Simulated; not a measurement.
# Ta2O9SrBa3, PBE: a self-consistent calculation at fixed positions

Program: an electronic-structure code (development build), plane waves with its own PAW datasets. The cell matches entry 4124646 of the Crystallography Open Database, at 0.999 times its volume per atom.

## Input

Lengths are in Å, energies in eV and positions fractional. Keys for the starting density, mixing and convergence are left out.

```yaml
crystal:
  lattice:
    - [2.973583, 5.150395, 0.0]
    - [-2.973583, 5.150395, 0.0]
    - [0.0, 0.0, 7.466441]
  atoms:
    - { symbol: Ta, position: [0.3333, 0.3334, 0.1667] }
    - { symbol: Ta, position: [0.6667, 0.6666, 0.8333] }
    - { symbol: O, position: [0.1667, 0.6666, 0.3333] }
    - { symbol: O, position: [0.1667, 0.1667, 0.3333] }
    - { symbol: O, position: [0.6666, 0.1667, 0.3333] }
    - { symbol: O, position: [0.8333, 0.3334, 0.6667] }
    - { symbol: O, position: [0.3334, 0.8333, 0.6667] }
    - { symbol: O, position: [0.8333, 0.8333, 0.6667] }
    - { symbol: Sr, position: [0.0, 0.0, 0.5] }
    - { symbol: Ba, position: [0.0, 0.0, 0.0] }
    - { symbol: O, position: [0.5, 0.5, 0.0] }
    - { symbol: O, position: [0.0, 0.5, 0.0] }
    - { symbol: O, position: [0.5, 0.0, 0.0] }
    - { symbol: Ba, position: [0.3333, 0.3334, 0.6667] }
    - { symbol: Ba, position: [0.6667, 0.6666, 0.3333] }
kpoints:
  mp_grid: { grid: [4, 4, 3], shift: [0.0, 0.0, 0.5] }
magnetization:
  spin_polarized: false
scf:
  occupations: { method: fermi_dirac }
  lower_state_search: "off"
hamiltonian:
  pseudopotentials: { kind: paw }
  xc: pbe
basis:
  ecutwfc: 420
```

## Result

- Free energy: -46381.7322 eV per cell, -3092.1155 eV per atom (its zero depends on the PAW datasets)
- Energy extrapolated to zero smearing: -46381.7322 eV per cell
- Valence electrons: 120
- k-points at the start of the run: 17
- Spin: not polarised

Electrons near each atom are the smooth valence density's integral over a sphere (radii in Å: Ta 1.40, O 0.95, Sr 1.40, Ba 1.40). The spheres may overlap, only waves up to 11 Å⁻¹ are summed, and the values aren't ionic charges.

| Atom | Electrons |
|---|---|
| Ta 1 | 11.18 |
| Ta 2 | 11.18 |
| O 3 | 5.67 |
| O 4 | 5.67 |
| O 5 | 5.67 |
| O 6 | 5.67 |
| O 7 | 5.67 |
| O 8 | 5.67 |
| Sr 9 | 9.01 |
| Ba 10 | 7.36 |
| O 11 | 5.69 |
| O 12 | 5.69 |
| O 13 | 5.69 |
| Ba 14 | 7.35 |
| Ba 15 | 7.35 |

Long-wave Fourier components of the smooth valence density, as its integral over the cell times exp(-iG·r), in electrons:

| h k l | d, Å | Re | Im |
|---|---|---|---|
| 0 0 1 | 7.466 | 2.41 | 0.00 |
| 0 1 0 | 5.150 | -2.22 | 0.00 |
| 1 0 0 | 5.150 | -2.21 | 0.00 |
| 1 1 0 | 5.150 | -2.21 | 0.00 |
| 0 1 1 | 4.240 | -23.3 | 0.00 |
| 0 1 -1 | 4.240 | 2.14 | 0.00 |
| 1 0 1 | 4.240 | -23.3 | 0.00 |
| 1 0 -1 | 4.240 | 2.15 | 0.00 |
| 1 1 1 | 4.240 | 2.15 | 0.00 |
| 1 1 -1 | 4.240 | -23.3 | 0.00 |
| 0 0 2 | 3.733 | -2.23 | 0.00 |
| 0 1 2 | 3.023 | -1.47 | 0.00 |
| 0 1 -2 | 3.023 | 14.4 | 0.00 |
| 1 0 2 | 3.023 | -1.48 | 0.00 |

This state isn't known to be the ground state.
